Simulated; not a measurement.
# Mg2Te2, PBE: a self-consistent calculation at fixed positions

Program: an electronic-structure code (development build), plane waves with its own PAW datasets. The cell is strained, with displaced atoms. It was generated, and needn't be a real material.

## Input

Lengths are in Å, energies in eV and positions fractional. Keys for the starting density, mixing and convergence are left out.

```yaml
crystal:
  lattice:
    - [2.389838, 3.951621, 0.071453]
    - [-2.208569, 3.846965, 0.088697]
    - [-0.027964, 0.149944, 7.61338]
  atoms:
    - { symbol: Mg, position: [0.274519, 0.304648, 0.973768] }
    - { symbol: Mg, position: [0.634884, 0.720209, 0.504043] }
    - { symbol: Te, position: [0.365232, 0.242269, 0.344957] }
    - { symbol: Te, position: [0.677068, 0.715184, 0.876751] }
kpoints:
  mp_grid: { grid: [5, 5, 3], shift: [0.5, 0.5, 0.0] }
magnetization:
  spin_polarized: false
scf:
  occupations: { method: fermi_dirac }
  lower_state_search: "off"
hamiltonian:
  pseudopotentials: { kind: paw }
  xc: pbe
basis:
  ecutwfc: 420
```

## Result

- Free energy: -17809.5063 eV per cell, -4452.3766 eV per atom (its zero depends on the PAW datasets)
- Energy extrapolated to zero smearing: -17809.5063 eV per cell
- Valence electrons: 52
- k-points at the start of the run: 38
- Spin: not polarised

Electrons near each atom are the smooth valence density's integral over a sphere (radii in Å: Mg 1.40, Te 1.40). The spheres may overlap, only waves up to 11 Å⁻¹ are summed, and the values aren't ionic charges.

| Atom | Electrons |
|---|---|
| Mg 1 | 9.03 |
| Mg 2 | 9.01 |
| Te 3 | 14.28 |
| Te 4 | 14.31 |

Long-wave Fourier components of the smooth valence density, as its integral over the cell times exp(-iG·r), in electrons:

| h k l | d, Å | Re | Im |
|---|---|---|---|
| 0 0 1 | 7.609 | 2.08 | -0.20 |
| 1 0 0 | 4.040 | -19.4 | -0.12 |
| 1 1 0 | 3.894 | -29.6 | -2.43 |
| 0 1 0 | 3.880 | -5.91 | 0.04 |
| 0 0 2 | 3.804 | 11.1 | 24.0 |
| 1 0 1 | 3.588 | -8.03 | 0.83 |
| 1 0 -1 | 3.549 | 16.8 | -3.75 |
| 1 1 1 | 3.525 | 6.62 | 0.75 |
| 0 1 1 | 3.495 | -18.2 | -3.37 |
| 0 1 -1 | 3.418 | 11.8 | 1.53 |
| 1 1 -1 | 3.411 | -12.7 | 1.14 |
| 1 0 2 | 2.788 | -2.83 | -8.16 |
| 1 1 2 | 2.778 | -8.49 | -19.3 |
| 0 1 2 | 2.755 | -1.62 | 1.84 |

This state isn't known to be the ground state.
